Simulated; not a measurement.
# Fe2O2Cl2, PBE with spin-orbit coupling: a self-consistent calculation at fixed positions

Program: an electronic-structure code (development build), plane waves with its own PAW datasets. The cell is strained, with displaced atoms. It was generated, and needn't be a real material.

## Input

Lengths are in Å, energies in eV and positions fractional. Keys for the starting density, mixing and convergence are left out.

```yaml
crystal:
  lattice:
    - [3.690278, 0.029122, 0.100896]
    - [0.025628, 3.228448, -0.009126]
    - [0.205828, -0.021155, 7.29545]
  atoms:
    - { symbol: Fe, position: [0.978198, 0.489391, 0.118585], spin: 4, spin_axis: [-0.97375, 0.12535, -0.19] }
    - { symbol: Fe, position: [0.524317, 0.993664, 0.929292], spin: 4, spin_axis: [-0.97375, 0.12535, -0.19] }
    - { symbol: O, position: [0.94111, 0.936628, 0.894099] }
    - { symbol: O, position: [0.45927, 0.537535, 0.100726] }
    - { symbol: Cl, position: [0.985389, 0.007005, 0.300211] }
    - { symbol: Cl, position: [0.520145, 0.48299, 0.711283] }
kpoints:
  mp_grid: { grid: [5, 6, 3], shift: [0.0, 0.0, 0.5] }
magnetization:
  noncollinear: true
  spin_orbit: true
scf:
  occupations: { method: fermi_dirac }
hamiltonian:
  pseudopotentials: { kind: paw_fr }
  xc: pbe
basis:
  ecutwfc: 420
```

## Result

- Free energy: -12253.3556 eV per cell, -2042.2259 eV per atom (its zero depends on the PAW datasets)
- Energy extrapolated to zero smearing: -12253.2833 eV per cell
- Valence electrons: 58
- k-points at the start of the run: 90
- Spin: spinor wavefunctions
- Total spin moment of the cell: about (-0.3, 0.7, 0.7) μB

Electrons near each atom are the smooth valence density's integral over a sphere (radii in Å: Fe 1.40, O 0.95, Cl 1.28). The spheres may overlap, only waves up to 11 Å⁻¹ are summed, and the values aren't ionic charges. The spin moments are the program's own, under a smooth weight round each atom that overlaps its neighbours', so an atom can show some of a neighbour's spin and they needn't add up to the total.

| Atom | Electrons | Spin moment (x, y, z), μB |
|---|---|---|
| Fe 1 | 16.81 | -0.65, -0.44, -1.19 |
| Fe 2 | 17.27 | 0.35, 0.94, 1.70 |
| O 3 | 5.82 | 0.10, 0.29, 0.52 |
| O 4 | 5.75 | -0.11, -0.02, -0.12 |
| Cl 5 | 6.45 | -0.04, -0.03, -0.08 |
| Cl 6 | 6.28 | 0.02, 0.04, 0.08 |

Long-wave Fourier components of the smooth valence density, as its integral over the cell times exp(-iG·r), in electrons:

| h k l | d, Å | Re | Im |
|---|---|---|---|
| 0 0 1 | 7.287 | 30.0 | -3.39 |
| 1 0 0 | 3.686 | -0.11 | 5.12 |
| 0 0 2 | 3.643 | 3.92 | -2.22 |
| 1 0 1 | 3.365 | -4.02 | -12.4 |
| 0 1 0 | 3.228 | -0.29 | 1.95 |
| 1 0 -1 | 3.218 | -0.86 | 17.9 |
| 0 1 -1 | 2.958 | 2.27 | -8.68 |
| 0 1 1 | 2.945 | 0.42 | 13.0 |
| 1 0 2 | 2.666 | -8.10 | -7.60 |
| 1 0 -2 | 2.522 | -3.52 | 8.93 |
| 1 1 0 | 2.448 | -8.30 | 1.93 |
| 0 0 3 | 2.429 | -3.12 | 1.32 |
| 0 1 -2 | 2.424 | 6.93 | -25.6 |
| 1 -1 0 | 2.409 | -7.89 | 2.71 |

This state isn't known to be the ground state.
